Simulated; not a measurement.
# Fe2In4S8, PBE: a self-consistent calculation at fixed positions

Program: an electronic-structure code (development build), plane waves with its own PAW datasets. The cell is strained, with displaced atoms. It was generated, and needn't be a real material.

## Input

Lengths are in Å, energies in eV and positions fractional. Keys for the starting density, mixing and convergence are left out.

```yaml
crystal:
  lattice:
    - [0.001919, 5.292138, 5.289349]
    - [5.2854, 0.003514, 5.287755]
    - [5.288086, 5.293229, 0.000828]
  atoms:
    - { symbol: Fe, position: [0.997661, 0.991977, 0.001893] }
    - { symbol: Fe, position: [0.218777, 0.276114, 0.226314] }
    - { symbol: In, position: [0.559087, 0.635584, 0.661665] }
    - { symbol: In, position: [0.125709, 0.624678, 0.60705] }
    - { symbol: In, position: [0.612096, 0.664377, 0.077852] }
    - { symbol: In, position: [0.627925, 0.124225, 0.634464] }
    - { symbol: S, position: [0.396276, 0.353221, 0.391171] }
    - { symbol: S, position: [0.394678, 0.890658, 0.845275] }
    - { symbol: S, position: [0.392802, 0.391056, 0.850084] }
    - { symbol: S, position: [0.890249, 0.375504, 0.842616] }
    - { symbol: S, position: [0.887492, 0.371839, 0.389634] }
    - { symbol: S, position: [0.886335, 0.878094, 0.84919] }
    - { symbol: S, position: [0.397035, 0.825627, 0.393657] }
    - { symbol: S, position: [0.91607, 0.860261, 0.371047] }
kpoints:
  mp_grid: { grid: [3, 3, 3], shift: [0.5, 0.0, 0.5] }
magnetization:
  spin_polarized: false
scf:
  occupations: { method: fermi_dirac }
  lower_state_search: "off"
hamiltonian:
  pseudopotentials: { kind: paw }
  xc: pbe
basis:
  ecutwfc: 420
```

## Result

- Free energy: -38569.4339 eV per cell, -2754.9596 eV per atom (its zero depends on the PAW datasets)
- Energy extrapolated to zero smearing: -38569.1534 eV per cell
- Valence electrons: 132
- k-points at the start of the run: 14
- Spin: not polarised

Electrons near each atom are the smooth valence density's integral over a sphere (radii in Å: Fe 1.40, In 1.40, S 1.32). The spheres may overlap, only waves up to 11 Å⁻¹ are summed, and the values aren't ionic charges.

| Atom | Electrons |
|---|---|
| Fe 1 | 15.52 |
| Fe 2 | 15.55 |
| In 3 | 11.83 |
| In 4 | 11.61 |
| In 5 | 11.46 |
| In 6 | 11.56 |
| S 7 | 5.29 |
| S 8 | 5.54 |
| S 9 | 5.59 |
| S 10 | 5.29 |
| S 11 | 5.40 |
| S 12 | 5.40 |
| S 13 | 5.44 |
| S 14 | 5.38 |

Long-wave Fourier components of the smooth valence density, as its integral over the cell times exp(-iG·r), in electrons:

| h k l | d, Å | Re | Im |
|---|---|---|---|
| 1 1 1 | 6.109 | -3.52 | -1.16 |
| 0 0 1 | 6.107 | 0.93 | 7.95 |
| 1 0 0 | 6.106 | -1.15 | -2.75 |
| 0 1 0 | 6.103 | -1.76 | 4.77 |
| 1 0 1 | 5.291 | -3.08 | -5.38 |
| 1 1 0 | 5.288 | 3.19 | 1.30 |
| 0 1 1 | 5.286 | -0.11 | 1.37 |
| 2 1 1 | 3.741 | 25.3 | 1.11 |
| 1 1 2 | 3.741 | 25.0 | 3.20 |
| 0 1 -1 | 3.739 | 25.9 | 0.88 |
| 1 0 -1 | 3.739 | 23.9 | 10.6 |
| 1 2 1 | 3.738 | 25.2 | -2.01 |
| 1 -1 0 | 3.738 | 23.0 | 11.2 |
| 2 1 2 | 3.191 | 34.3 | -13.5 |

This state isn't known to be the ground state.
